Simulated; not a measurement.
# TiAl15P16, PBE +U: a self-consistent calculation at fixed positions

Program: an electronic-structure code (development build), plane waves with its own PAW datasets. The cell is a crystal's, with a point defect. It was generated, and needn't be a real material.

## Input

Lengths are in Å, energies in eV and positions fractional. Keys for the starting density, mixing and convergence are left out.

```yaml
crystal:
  lattice:
    - [-5.41115103, 5.41115103, 5.41115103]
    - [5.41115103, -5.41115103, 5.41115103]
    - [5.41115103, 5.41115103, -5.41115103]
  atoms:
    - { symbol: Ti, position: [0.0, 0.0, 0.0], spin: 1.0 }
    - { symbol: Al, position: [0.0, 0.25, 0.75] }
    - { symbol: Al, position: [0.0, 0.5, 0.5] }
    - { symbol: Al, position: [0.0, 0.75, 0.25] }
    - { symbol: Al, position: [0.25, 0.0, 0.75] }
    - { symbol: Al, position: [0.25, 0.25, 0.5] }
    - { symbol: Al, position: [0.25, 0.5, 0.25] }
    - { symbol: Al, position: [0.25, 0.75, 0.0] }
    - { symbol: Al, position: [0.5, 0.0, 0.5] }
    - { symbol: Al, position: [0.5, 0.25, 0.25] }
    - { symbol: Al, position: [0.5, 0.5, 0.0] }
    - { symbol: Al, position: [0.5, 0.75, 0.75] }
    - { symbol: Al, position: [0.75, 0.0, 0.25] }
    - { symbol: Al, position: [0.75, 0.25, 0.0] }
    - { symbol: Al, position: [0.75, 0.5, 0.75] }
    - { symbol: Al, position: [0.75, 0.75, 0.5] }
    - { symbol: P, position: [0.25, 0.25, 0.25] }
    - { symbol: P, position: [0.25, 0.5, 0.0] }
    - { symbol: P, position: [0.25, 0.75, 0.75] }
    - { symbol: P, position: [0.25, 0.0, 0.5] }
    - { symbol: P, position: [0.5, 0.25, 0.0] }
    - { symbol: P, position: [0.5, 0.5, 0.75] }
    - { symbol: P, position: [0.5, 0.75, 0.5] }
    - { symbol: P, position: [0.5, 0.0, 0.25] }
    - { symbol: P, position: [0.75, 0.25, 0.75] }
    - { symbol: P, position: [0.75, 0.5, 0.5] }
    - { symbol: P, position: [0.75, 0.75, 0.25] }
    - { symbol: P, position: [0.75, 0.0, 0.0] }
    - { symbol: P, position: [0.0, 0.25, 0.5] }
    - { symbol: P, position: [0.0, 0.5, 0.25] }
    - { symbol: P, position: [0.0, 0.75, 0.0] }
    - { symbol: P, position: [0.0, 0.0, 0.75] }
kpoints:
  mp_grid: { grid: [3, 3, 3], shift: [0.0, 0.0, 0.0] }
magnetization:
  spin_polarized: true
scf:
  occupations: { method: fermi_dirac }
hamiltonian:
  pseudopotentials: { kind: paw }
  xc: pbe
  hubbard:
    projectors: all-electron-ortho-atomic
    sites: [{ species: Ti, l: d, u_eff: 2.74 }]
basis:
  ecutwfc: 420
```

## Result

- Free energy: -22669.5470 eV per cell, -708.4233 eV per atom (its zero depends on the PAW datasets)
- Energy extrapolated to zero smearing: -22669.5462 eV per cell
- Valence electrons: 137
- k-points at the start of the run: 14 (the crystal's symmetry wasn't imposed)
- Spin: collinear
- Total spin moment of the cell: about 1.0 μB

Electrons near each atom are the smooth valence density's integral over a sphere (radii in Å: Ti 1.40, Al 1.40, P 1.39). The spheres may overlap, only waves up to 11 Å⁻¹ are summed, and the values aren't ionic charges. The spin moments are the program's own, from other spheres that don't overlap.

| Atom | Electrons | Spin moment, μB |
|---|---|---|
| Ti 1 | 11.15 | 0.72 |
| Al 2 | 2.39 | 0.00 |
| Al 3 | 2.40 | 0.00 |
| Al 4 | 2.39 | 0.00 |
| Al 5 | 2.39 | 0.00 |
| Al 6 | 2.39 | 0.00 |
| Al 7 | 2.39 | 0.00 |
| Al 8 | 2.39 | 0.00 |
| Al 9 | 2.40 | 0.00 |
| Al 10 | 2.39 | 0.00 |
| Al 11 | 2.40 | 0.00 |
| Al 12 | 2.39 | 0.00 |
| Al 13 | 2.39 | 0.00 |
| Al 14 | 2.39 | 0.00 |
| Al 15 | 2.39 | 0.00 |
| Al 16 | 2.39 | 0.00 |
| P 17 | 4.88 | -0.01 |
| P 18 | 4.82 | 0.00 |
| P 19 | 4.82 | 0.00 |
| P 20 | 4.82 | 0.00 |
| P 21 | 4.82 | 0.00 |
| P 22 | 4.82 | 0.00 |
| P 23 | 4.82 | 0.00 |
| P 24 | 4.82 | 0.00 |
| P 25 | 4.82 | 0.00 |
| P 26 | 4.82 | 0.00 |
| P 27 | 4.82 | 0.00 |
| P 28 | 4.88 | -0.01 |
| P 29 | 4.82 | 0.00 |
| P 30 | 4.82 | 0.00 |
| P 31 | 4.88 | -0.01 |
| P 32 | 4.88 | -0.01 |

Eigenvalues of the Hubbard occupation matrices (spin up; spin down):

- Ti 1 3d: 0.09 0.23 0.28 0.28 0.93; 0.05 0.07 0.21 0.23 0.23

Long-wave Fourier components of the smooth valence density, as its integral over the cell times exp(-iG·r), in electrons:

| h k l | d, Å | Re | Im |
|---|---|---|---|
| 0 0 1 | 7.652 | 8.58 | 0.00 |
| 0 1 0 | 7.652 | 8.58 | 0.00 |
| 0 1 -1 | 7.652 | 8.56 | 0.00 |
| 1 0 0 | 7.652 | 8.56 | 0.00 |
| 1 0 -1 | 7.652 | 8.58 | 0.00 |
| 1 -1 0 | 7.652 | 8.58 | 0.00 |
| 1 1 -1 | 5.411 | 8.17 | 0.00 |
| 1 -1 1 | 5.411 | 8.17 | 0.00 |
| 1 -1 -1 | 5.411 | 8.19 | 0.00 |
| 0 1 1 | 4.418 | 7.86 | 0.02 |
| 0 1 -2 | 4.418 | 7.83 | 0.03 |
| 1 0 1 | 4.418 | 7.83 | 0.03 |
| 1 0 -2 | 4.418 | 7.86 | 0.02 |
| 1 -2 0 | 4.418 | 7.86 | 0.02 |

This state isn't known to be the ground state.
